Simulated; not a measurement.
# Gd3Ag3Ge3, LDA: a self-consistent calculation at fixed positions

Program: an electronic-structure code (development build), plane waves with its own PAW datasets. The cell is strained, with displaced atoms. It was generated, and needn't be a real material.

## Input

Lengths are in Å, energies in eV and positions fractional. Keys for the starting density, mixing and convergence are left out.

```yaml
crystal:
  lattice:
    - [7.538603, 0.005888, 0.161957]
    - [-3.764202, 6.407217, -0.034604]
    - [0.095702, 0.031642, 4.250436]
  atoms:
    - { symbol: Gd, position: [0.417257, 0.998521, 0.000854] }
    - { symbol: Gd, position: [0.57473, 0.576853, 0.996048] }
    - { symbol: Gd, position: [0.000501, 0.418012, 0.993714] }
    - { symbol: Ag, position: [0.741227, 0.001993, 0.484533] }
    - { symbol: Ag, position: [0.258083, 0.262995, 0.505051] }
    - { symbol: Ag, position: [0.006708, 0.759614, 0.496278] }
    - { symbol: Ge, position: [0.672498, 0.3339, 0.485898] }
    - { symbol: Ge, position: [0.347889, 0.68166, 0.503276] }
    - { symbol: Ge, position: [0.0063, 0.005063, 0.99275] }
kpoints:
  mp_grid: { grid: [3, 3, 4], shift: [0.5, 0.5, 0.5] }
magnetization:
  spin_polarized: false
scf:
  occupations: { method: fermi_dirac }
  lower_state_search: "off"
hamiltonian:
  pseudopotentials: { kind: paw }
  xc: lda
basis:
  ecutwfc: 420
```

## Result

- Free energy: -62387.1844 eV per cell, -6931.9094 eV per atom (its zero depends on the PAW datasets)
- Energy extrapolated to zero smearing: -62385.8604 eV per cell
- Valence electrons: 153
- k-points at the start of the run: 18
- Spin: not polarised

Electrons near each atom are the smooth valence density's integral over a sphere (radii in Å: Gd 1.40, Ag 1.40, Ge 1.40). The spheres may overlap, only waves up to 11 Å⁻¹ are summed, and the values aren't ionic charges.

| Atom | Electrons |
|---|---|
| Gd 1 | 15.84 |
| Gd 2 | 15.83 |
| Gd 3 | 15.82 |
| Ag 4 | 18.06 |
| Ag 5 | 18.03 |
| Ag 6 | 18.02 |
| Ge 7 | 12.97 |
| Ge 8 | 13.00 |
| Ge 9 | 12.86 |

Long-wave Fourier components of the smooth valence density, as its integral over the cell times exp(-iG·r), in electrons:

| h k l | d, Å | Re | Im |
|---|---|---|---|
| 1 0 0 | 6.498 | 2.91 | -1.13 |
| 1 -1 0 | 6.492 | 4.38 | 0.91 |
| 0 1 0 | 6.410 | 6.06 | -0.32 |
| 0 0 1 | 4.247 | -17.4 | -0.83 |
| 2 -1 0 | 3.767 | 2.12 | -10.7 |
| 1 1 0 | 3.719 | 4.72 | 5.14 |
| 1 -2 0 | 3.715 | 0.02 | 6.20 |
| 1 0 1 | 3.631 | 2.64 | -0.22 |
| 1 -1 1 | 3.605 | -1.01 | 0.98 |
| 0 1 1 | 3.564 | -2.56 | -2.23 |
| 0 1 -1 | 3.517 | -2.22 | 0.36 |
| 1 -1 -1 | 3.505 | -0.46 | -1.71 |
| 1 0 -1 | 3.483 | -2.61 | -1.77 |
| 2 0 0 | 3.249 | 11.2 | -0.29 |

This state isn't known to be the ground state.
